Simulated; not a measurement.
# MoF2, a composed functional: a self-consistent calculation at fixed positions

Program: an electronic-structure code (development build), plane waves with its own PAW datasets. The system is an isolated atom, molecule or cluster in a periodic box.

## Input

Lengths are in Å, energies in eV and positions fractional. Keys for the starting density, mixing and convergence are left out.

```yaml
crystal:
  lattice:
    - [12.001134, 0.0, 0.0]
    - [0.0, 11.584423, 0.0]
    - [0.0, 0.0, 11.745637]
  atoms:
    - { symbol: Mo, position: [0.436767109, 0.582682556, 0.502728583], spin: -2.67 }
    - { symbol: F, position: [0.402827065, 0.417317444, 0.588410432] }
    - { symbol: F, position: [0.597172935, 0.57105685, 0.411589568] }
kpoints:
  mp_grid: { grid: [1, 1, 1], shift: [0.0, 0.0, 0.0] }
magnetization:
  spin_polarized: true
scf:
  occupations: { method: cold, width: 0.0383 }
  lower_state_search: "off"
hamiltonian:
  pseudopotentials: { kind: paw }
  xc: { exchange: { rpw86: 0.78, slater: 0.22 }, correlation: lda }
basis:
  ecutwfc: 420
```

## Result

- Free energy: -6630.9639 eV per cell, -2210.3213 eV per atom (its zero depends on the PAW datasets)
- Valence electrons: 28
- Spin: collinear
- Total spin moment of the cell: about -4.0 μB

Electrons near each atom are the smooth valence density's integral over a sphere (radii in Å: Mo 1.40, F 0.96). The spheres may overlap, only waves up to 11 Å⁻¹ are summed, and the values aren't ionic charges. The spin moments are the program's own, from other spheres that don't overlap.

| Atom | Electrons | Spin moment, μB |
|---|---|---|
| Mo 1 | 12.00 | -2.28 |
| F 2 | 6.57 | -0.02 |
| F 3 | 6.57 | -0.02 |

Long-wave Fourier components of the smooth valence density, as its integral over the cell times exp(-iG·r), in electrons:

| h k l | d, Å | Re | Im |
|---|---|---|---|
| 1 0 0 | 12.001 | -23.6 | -4.89 |
| 0 0 1 | 11.746 | -25.0 | 0.22 |
| 0 1 0 | 11.584 | -23.8 | 5.79 |
| 1 0 1 | 8.394 | 25.5 | 4.50 |
| 1 0 -1 | 8.394 | 16.8 | 4.90 |
| 1 1 0 | 8.335 | 18.6 | -1.24 |
| 1 -1 0 | 8.335 | 21.5 | 9.13 |
| 0 1 1 | 8.248 | 24.6 | -5.66 |
| 0 1 -1 | 8.248 | 17.8 | -5.58 |
| 1 1 1 | 6.797 | -23.5 | 1.18 |
| 1 1 -1 | 6.797 | -10.6 | 1.27 |
| 1 -1 1 | 6.797 | -19.9 | -8.68 |
| 1 -1 -1 | 6.797 | -17.8 | -9.00 |
| 2 0 0 | 6.001 | 12.6 | 8.08 |

This state isn't known to be the ground state.
